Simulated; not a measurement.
# Pr2Mn2Si2, r2SCAN +U: a self-consistent calculation at fixed positions

Program: an electronic-structure code (development build), plane waves with its own PAW datasets. The cell is a known structure type with other elements put in, then strained and with its atoms displaced. It was generated, and needn't be a real material.

## Input

Lengths are in Å, energies in eV and positions fractional. Keys for the starting density, mixing and convergence are left out.

```yaml
crystal:
  lattice:
    - [3.996966, -0.032075, 0.058512]
    - [-0.032075, 4.059399, -0.032728]
    - [0.10432, -0.05835, 7.109222]
  atoms:
    - { symbol: Pr, position: [0.168758, 0.228748, 0.662734], spin: 2.0 }
    - { symbol: Pr, position: [0.780392, 0.721903, 0.341866], spin: 2.0 }
    - { symbol: Mn, position: [0.753522, 0.259664, 0.962186], spin: 4.5 }
    - { symbol: Mn, position: [0.251238, 0.713747, 0.983803], spin: 4.5 }
    - { symbol: Si, position: [0.206515, 0.203992, 0.243525] }
    - { symbol: Si, position: [0.745984, 0.729109, 0.783029] }
kpoints:
  mp_grid: { grid: [5, 5, 3], shift: [0.5, 0.5, 0.0] }
magnetization:
  spin_polarized: true
scf:
  occupations: { method: fermi_dirac }
hamiltonian:
  pseudopotentials: { kind: paw }
  xc: r2scan
  hubbard:
    projectors: all-electron-ortho-atomic
    sites: [{ species: Pr, l: f, u_eff: 5.08 }]
basis:
  ecutwfc: 500
```

## Result

- Free energy: -22984.4254 eV per cell, -3830.7376 eV per atom (its zero depends on the PAW datasets)
- Energy extrapolated to zero smearing: -22984.3707 eV per cell
- Valence electrons: 64
- k-points at the start of the run: 38
- Spin: collinear
- Total spin moment of the cell: about 5.4 μB

Electrons near each atom are the smooth valence density's integral over a sphere (radii in Å: Pr 1.40, Mn 1.40, Si 1.40). The spheres may overlap, only waves up to 11 Å⁻¹ are summed, and the values aren't ionic charges. The spin moments are the program's own, from other spheres that don't overlap.

| Atom | Electrons | Spin moment, μB |
|---|---|---|
| Pr 1 | 10.64 | 2.10 |
| Pr 2 | 10.55 | 2.08 |
| Mn 3 | 14.55 | -3.24 |
| Mn 4 | 14.42 | 3.50 |
| Si 5 | 3.49 | -0.03 |
| Si 6 | 3.86 | -0.01 |

Long-wave Fourier components of the smooth valence density, as its integral over the cell times exp(-iG·r), in electrons:

| h k l | d, Å | Re | Im |
|---|---|---|---|
| 0 0 1 | 7.106 | 16.5 | 4.79 |
| 0 1 0 | 4.059 | -3.49 | -0.30 |
| 1 0 0 | 3.995 | 6.05 | 0.94 |
| 0 0 2 | 3.553 | 11.9 | 8.30 |
| 0 1 -1 | 3.549 | -12.9 | -0.55 |
| 1 0 1 | 3.527 | 3.66 | 0.86 |
| 0 1 1 | 3.500 | 6.67 | 0.77 |
| 1 0 -1 | 3.440 | -8.10 | -1.79 |
| 1 -1 0 | 2.870 | -8.26 | 1.90 |
| 1 1 0 | 2.825 | 8.89 | -2.30 |
| 0 1 -2 | 2.695 | 3.44 | 3.03 |
| 1 0 2 | 2.694 | -12.3 | -2.06 |
| 1 -1 1 | 2.691 | -26.1 | -1.29 |
| 0 1 2 | 2.653 | -8.68 | -1.14 |

This state isn't known to be the ground state. An open f shell has many self-consistent states, and a run often ends in a higher one.
